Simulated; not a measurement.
# Ru3Ti3Ge3, PBE0: a self-consistent calculation at fixed positions

Program: an electronic-structure code (development build), plane waves with its own PAW datasets. The cell is a known structure type with other elements put in, then strained and with its atoms displaced. It was generated, and needn't be a real material.

## Input

Lengths are in Å, energies in eV and positions fractional. Keys for the starting density, mixing and convergence are left out.

```yaml
crystal:
  lattice:
    - [6.611994, 0.048185, -0.064309]
    - [-3.264268, 5.595107, -0.076153]
    - [-0.036034, -0.070075, 3.899692]
  atoms:
    - { symbol: Ru, position: [0.244254, 0.984758, 0.505145] }
    - { symbol: Ru, position: [0.745327, 0.741895, 0.507094] }
    - { symbol: Ru, position: [0.020945, 0.266506, 0.499603] }
    - { symbol: Ti, position: [0.591059, 0.009659, 0.017874] }
    - { symbol: Ti, position: [0.407526, 0.413027, 0.99553] }
    - { symbol: Ti, position: [0.986627, 0.586699, 0.998401] }
    - { symbol: Ge, position: [0.329745, 0.668185, 0.498416] }
    - { symbol: Ge, position: [0.6551, 0.32368, 0.50795] }
    - { symbol: Ge, position: [0.998251, 0.987045, 0.999016] }
kpoints:
  mp_grid: { grid: [2, 2, 3], shift: [0, 0, 0] }
magnetization:
  spin_polarized: false
scf:
  occupations: { method: fermi_dirac, width: 0.0528 }
hamiltonian:
  pseudopotentials: { kind: paw }
  xc: pbe0
basis:
  ecutwfc: 420
```

## Result

The hybrid ran on the mesh above. Its free energy and density were then corrected to a 3×3×5 mesh, by adding the change that a PBE run showed between the two meshes.

- Free energy: -38029.8414 eV per cell, -4225.5379 eV per atom (its zero depends on the PAW datasets)
- Valence electrons: 126
- k-points at the start of the run: 8
- Spin: not polarised

Electrons near each atom are the smooth valence density's integral over a sphere (radii in Å: Ru 1.40, Ti 1.40, Ge 1.40). The spheres may overlap, only waves up to 11 Å⁻¹ are summed, and the values aren't ionic charges.

| Atom | Electrons |
|---|---|
| Ru 1 | 15.36 |
| Ru 2 | 15.28 |
| Ru 3 | 15.26 |
| Ti 4 | 10.64 |
| Ti 5 | 10.64 |
| Ti 6 | 10.69 |
| Ge 7 | 13.50 |
| Ge 8 | 13.39 |
| Ge 9 | 13.45 |

Long-wave Fourier components of the smooth valence density, as its integral over the cell times exp(-iG·r), in electrons:

| h k l | d, Å | Re | Im |
|---|---|---|---|
| 1 0 0 | 5.733 | 6.32 | -1.52 |
| 1 -1 0 | 5.662 | 6.15 | -2.10 |
| 0 1 0 | 5.616 | 5.04 | 1.47 |
| 0 0 1 | 3.897 | -20.5 | 0.75 |
| 2 -1 0 | 3.305 | 13.1 | 5.62 |
| 1 1 0 | 3.278 | 9.00 | -4.08 |
| 1 0 -1 | 3.277 | 5.22 | 2.17 |
| 0 1 -1 | 3.259 | 5.37 | 0.48 |
| 1 -2 0 | 3.238 | 6.84 | -8.94 |
| 1 -1 1 | 3.214 | 6.57 | 0.40 |
| 1 -1 -1 | 3.206 | 3.85 | -2.04 |
| 1 0 1 | 3.172 | 5.13 | 2.95 |
| 0 1 1 | 3.148 | 5.46 | -1.32 |
| 2 0 0 | 2.866 | 3.64 | -3.07 |

This state isn't known to be the ground state.
